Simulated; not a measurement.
# TbOs2PSi, PBE: a self-consistent calculation at fixed positions

Program: an electronic-structure code (development build), plane waves with its own PAW datasets. The cell is a crystal's, with a point defect. It was generated, and needn't be a real material.

## Input

Lengths are in Å, energies in eV and positions fractional. Keys for the starting density, mixing and convergence are left out.

```yaml
crystal:
  lattice:
    - [0.08856, 4.360962, -0.020689]
    - [4.30197, 0.08856, 0.035923]
    - [2.154044, 2.248501, -4.951852]
  symmetry: { detect: false, time_reversal: true }
  atoms:
    - { symbol: Tb, position: [0.993804, 0.986983, 0.082523], spin: 6.0 }
    - { symbol: Os, position: [0.752075, 0.249422, 0.468123], spin: 2.0 }
    - { symbol: Os, position: [0.275616, 0.800289, 0.496772], spin: 2.0 }
    - { symbol: P, position: [0.349607, 0.350057, 0.283713] }
    - { symbol: Si, position: [0.666216, 0.653696, 0.792482] }
kpoints:
  mp_grid: { grid: [5, 5, 4], shift: [0.0, 0.5, 0.0] }
magnetization:
  spin_polarized: true
scf:
  occupations: { method: fermi_dirac }
  lower_state_search: "off"
hamiltonian:
  pseudopotentials: { kind: paw }
  xc: pbe
basis:
  ecutwfc: 420
```

## Result

- Free energy: -34106.1216 eV per cell, -6821.2243 eV per atom (its zero depends on the PAW datasets)
- Energy extrapolated to zero smearing: -34106.0174 eV per cell
- Valence electrons: 60
- k-points at the start of the run: 51
- Spin: collinear
- Total spin moment of the cell: about 6.0 μB

Electrons near each atom are the smooth valence density's integral over a sphere (radii in Å: Tb 1.40, Os 1.40, P 1.39, Si 1.40). The spheres may overlap, only waves up to 11 Å⁻¹ are summed, and the values aren't ionic charges. The spin moments are the program's own, from other spheres that don't overlap.

| Atom | Electrons | Spin moment, μB |
|---|---|---|
| Tb 1 | 16.81 | 5.83 |
| Os 2 | 15.00 | 0.03 |
| Os 3 | 14.99 | 0.03 |
| P 4 | 5.34 | 0.00 |
| Si 5 | 3.41 | -0.01 |

Long-wave Fourier components of the smooth valence density, as its integral over the cell times exp(-iG·r), in electrons:

| h k l | d, Å | Re | Im |
|---|---|---|---|
| 0 0 1 | 4.959 | -12.3 | -11.4 |
| 1 0 1 | 4.005 | 12.4 | -4.80 |
| 1 0 0 | 3.975 | 9.58 | 0.13 |
| 0 1 0 | 3.969 | 14.7 | -0.08 |
| 0 1 1 | 3.920 | 3.14 | -4.19 |
| 1 1 1 | 3.125 | -4.13 | -2.81 |
| 1 -1 0 | 3.000 | -3.83 | -1.86 |
| 1 1 0 | 2.650 | 24.5 | -1.84 |
| 1 0 2 | 2.647 | 2.76 | -9.28 |
| 0 1 -1 | 2.642 | 9.01 | 6.16 |
| 1 1 2 | 2.638 | 21.0 | -9.34 |
| 1 0 -1 | 2.621 | 10.0 | 5.41 |
| 0 1 2 | 2.599 | 12.1 | -7.94 |
| 1 -1 1 | 2.588 | 23.5 | -3.21 |

This state isn't known to be the ground state. An open f shell has many self-consistent states, and a run often ends in a higher one.
